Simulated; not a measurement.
# Cu2Na2Te2, PBE: a self-consistent calculation at fixed positions

Program: an electronic-structure code (development build), plane waves with its own PAW datasets. The cell is a slab in vacuum. It was generated, and needn't be a real material.

## Input

Lengths are in Å, energies in eV and positions fractional. Keys for the starting density, mixing and convergence are left out.

```yaml
crystal:
  lattice:
    - [4.350418, 0.0, 0.0]
    - [-0.082337, -4.305004, 0.0]
    - [0.0, 0.0, 20.51827038]
  atoms:
    - { symbol: Cu, position: [0.238466, 0.726952, 0.57332248] }
    - { symbol: Cu, position: [0.785379, 0.278637, 0.57634478] }
    - { symbol: Na, position: [0.243674, 0.225834, 0.45837351] }
    - { symbol: Na, position: [0.745966, 0.762864, 0.34731546] }
    - { symbol: Te, position: [0.281763, 0.216335, 0.65268455] }
    - { symbol: Te, position: [0.761876, 0.732195, 0.48437263] }
kpoints:
  mp_grid: { grid: [4, 4, 1], shift: [0.5, 0.0, 0.0] }
magnetization:
  spin_polarized: false
scf:
  occupations: { method: fermi_dirac }
hamiltonian:
  pseudopotentials: { kind: paw }
  xc: pbe
basis:
  ecutwfc: 420
```

## Result

- Free energy: -30183.9554 eV per cell, -5030.6592 eV per atom (its zero depends on the PAW datasets)
- Energy extrapolated to zero smearing: -30183.9014 eV per cell
- Valence electrons: 88
- k-points at the start of the run: 8
- Spin: not polarised

Electrons near each atom are the smooth valence density's integral over a sphere (radii in Å: Cu 1.40, Na 1.40, Te 1.40). The spheres may overlap, only waves up to 11 Å⁻¹ are summed, and the values aren't ionic charges.

| Atom | Electrons |
|---|---|
| Cu 1 | 18.34 |
| Cu 2 | 18.35 |
| Na 3 | 8.31 |
| Na 4 | 8.22 |
| Te 5 | 14.06 |
| Te 6 | 14.17 |

Long-wave Fourier components of the smooth valence density, as its integral over the cell times exp(-iG·r), in electrons:

| h k l | d, Å | Re | Im |
|---|---|---|---|
| 0 0 1 | 20.518 | -72.1 | 19.0 |
| 0 0 2 | 10.259 | 36.1 | -28.8 |
| 0 0 3 | 6.839 | -3.59 | 26.9 |
| 0 0 4 | 5.130 | -10.4 | -17.4 |
| 1 0 0 | 4.350 | 3.50 | -0.11 |
| 0 1 0 | 4.305 | -2.45 | 0.36 |
| 1 0 1 | 4.255 | 10.8 | -1.57 |
| 1 0 -1 | 4.255 | -18.8 | -2.08 |
| 0 1 1 | 4.213 | 18.3 | -3.52 |
| 0 1 -1 | 4.213 | -11.9 | -1.50 |
| 0 0 5 | 4.104 | 9.08 | 5.99 |
| 1 0 2 | 4.005 | -11.4 | 4.13 |
| 1 0 -2 | 4.005 | 20.8 | 7.24 |
| 0 1 2 | 3.970 | -20.8 | 9.70 |

This state isn't known to be the ground state.
